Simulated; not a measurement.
# SbRhHg, PBE0: a self-consistent calculation at fixed positions

Program: an electronic-structure code (development build), plane waves with its own PAW datasets. The cell is a known structure type with other elements put in, then strained and with its atoms displaced. It was generated, and needn't be a real material.

## Input

Lengths are in Å, energies in eV and positions fractional. Keys for the starting density, mixing and convergence are left out.

```yaml
crystal:
  lattice:
    - [0.073211, 3.229947, 3.354245]
    - [3.280039, 0.027145, 3.400311]
    - [3.309741, 3.305715, -0.002557]
  atoms:
    - { symbol: Sb, position: [0.909406, 0.058202, 0.033197] }
    - { symbol: Rh, position: [0.226941, 0.202219, 0.282147], spin: 1.0 }
    - { symbol: Hg, position: [0.459977, 0.541036, 0.514859] }
kpoints:
  mp_grid: { grid: [3, 3, 3], shift: [0, 0, 0] }
magnetization:
  spin_polarized: true
scf:
  occupations: { method: fermi_dirac }
hamiltonian:
  pseudopotentials: { kind: paw }
  xc: pbe0
basis:
  ecutwfc: 420
```

## Result

The hybrid ran on the mesh above. Its free energy and density were then corrected to a 5×5×5 mesh, by adding the change that a PBE run showed between the two meshes.

- Free energy: -26705.7673 eV per cell, -8901.9224 eV per atom (its zero depends on the PAW datasets)
- Valence electrons: 52
- k-points at the start of the run: 14
- Spin: collinear
- Total spin moment of the cell: about -0.1 μB

Electrons near each atom are the smooth valence density's integral over a sphere (radii in Å: Sb 1.40, Rh 1.40, Hg 1.40). The spheres may overlap, only waves up to 11 Å⁻¹ are summed, and the values aren't ionic charges. The spin moments are the program's own, from other spheres that don't overlap.

| Atom | Electrons | Spin moment, μB |
|---|---|---|
| Sb 1 | 12.97 | -0.01 |
| Rh 2 | 16.31 | -0.05 |
| Hg 3 | 18.61 | 0.00 |

Long-wave Fourier components of the smooth valence density, as its integral over the cell times exp(-iG·r), in electrons:

| h k l | d, Å | Re | Im |
|---|---|---|---|
| 0 0 1 | 3.848 | -7.01 | -13.3 |
| 1 1 1 | 3.844 | -7.32 | 13.8 |
| 0 1 0 | 3.798 | -0.66 | -12.0 |
| 1 0 0 | 3.729 | -3.64 | -10.5 |
| 1 1 0 | 3.378 | 12.5 | -3.22 |
| 0 1 1 | 3.257 | 8.96 | -10.8 |
| 1 0 1 | 3.253 | 10.5 | 6.08 |
| 0 1 -1 | 2.361 | 24.0 | 1.32 |
| 1 2 1 | 2.361 | 22.9 | -1.66 |
| 1 1 2 | 2.339 | 24.6 | -2.99 |
| 1 0 -1 | 2.329 | 21.8 | 10.9 |
| 2 1 1 | 2.326 | 23.0 | 8.25 |
| 1 -1 0 | 2.266 | 20.0 | 8.72 |
| 1 2 0 | 2.033 | -6.43 | 6.10 |

This state isn't known to be the ground state.
